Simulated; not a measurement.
# Au2Sb2Ba2, PBE: a self-consistent calculation at fixed positions

Program: an electronic-structure code (development build), plane waves with its own PAW datasets. The cell is a known structure type with other elements put in, at an estimated volume. It was generated, and needn't be a real material.

## Input

Lengths are in Å, energies in eV and positions fractional. Keys for the starting density, mixing and convergence are left out.

```yaml
crystal:
  lattice:
    - [2.433451, 4.214856, 0.0]
    - [-2.433451, 4.214856, 0.0]
    - [0.0, 0.0, 9.233731]
  atoms:
    - { symbol: Au, position: [0.0, 0.0, 0.0] }
    - { symbol: Au, position: [0.0, 0.0, 0.5] }
    - { symbol: Sb, position: [0.3333, 0.3334, 0.75] }
    - { symbol: Sb, position: [0.6666, 0.6667, 0.25] }
    - { symbol: Ba, position: [0.3333, 0.3334, 0.25] }
    - { symbol: Ba, position: [0.6666, 0.6667, 0.75] }
kpoints:
  mp_grid: { grid: [4, 4, 2], shift: [0.0, 0.0, 0.0] }
magnetization:
  spin_polarized: false
scf:
  occupations: { method: cold, width: 0.0129 }
  lower_state_search: "off"
hamiltonian:
  pseudopotentials: { kind: paw }
  xc: pbe
basis:
  ecutwfc: 420
```

## Result

- Free energy: -51164.2511 eV per cell, -8527.3752 eV per atom (its zero depends on the PAW datasets)
- Energy extrapolated to zero smearing: -51164.2507 eV per cell
- Valence electrons: 88
- k-points at the start of the run: 14
- Spin: not polarised

Electrons near each atom are the smooth valence density's integral over a sphere (radii in Å: Au 1.40, Sb 1.40, Ba 1.40). The spheres may overlap, only waves up to 11 Å⁻¹ are summed, and the values aren't ionic charges.

| Atom | Electrons |
|---|---|
| Au 1 | 17.67 |
| Au 2 | 17.67 |
| Sb 3 | 13.25 |
| Sb 4 | 13.25 |
| Ba 5 | 7.59 |
| Ba 6 | 7.59 |

Long-wave Fourier components of the smooth valence density, as its integral over the cell times exp(-iG·r), in electrons:

| h k l | d, Å | Re | Im |
|---|---|---|---|
| 0 0 2 | 4.617 | -4.85 | 0.00 |
| 0 1 0 | 4.215 | 12.9 | 0.01 |
| 1 0 0 | 4.215 | 12.9 | -0.01 |
| 1 1 0 | 4.215 | 12.9 | 0.00 |
| 0 1 1 | 3.834 | 9.81 | 0.00 |
| 0 1 -1 | 3.834 | -9.81 | 0.00 |
| 1 0 1 | 3.834 | 9.81 | 0.00 |
| 1 0 -1 | 3.834 | -9.81 | 0.00 |
| 1 1 1 | 3.834 | -9.81 | 0.00 |
| 1 1 -1 | 3.834 | 9.81 | 0.00 |
| 0 1 2 | 3.113 | 37.0 | 0.00 |
| 0 1 -2 | 3.113 | 37.0 | 0.00 |
| 1 0 2 | 3.113 | 37.0 | 0.00 |
| 1 0 -2 | 3.113 | 37.0 | 0.00 |

This state isn't known to be the ground state.
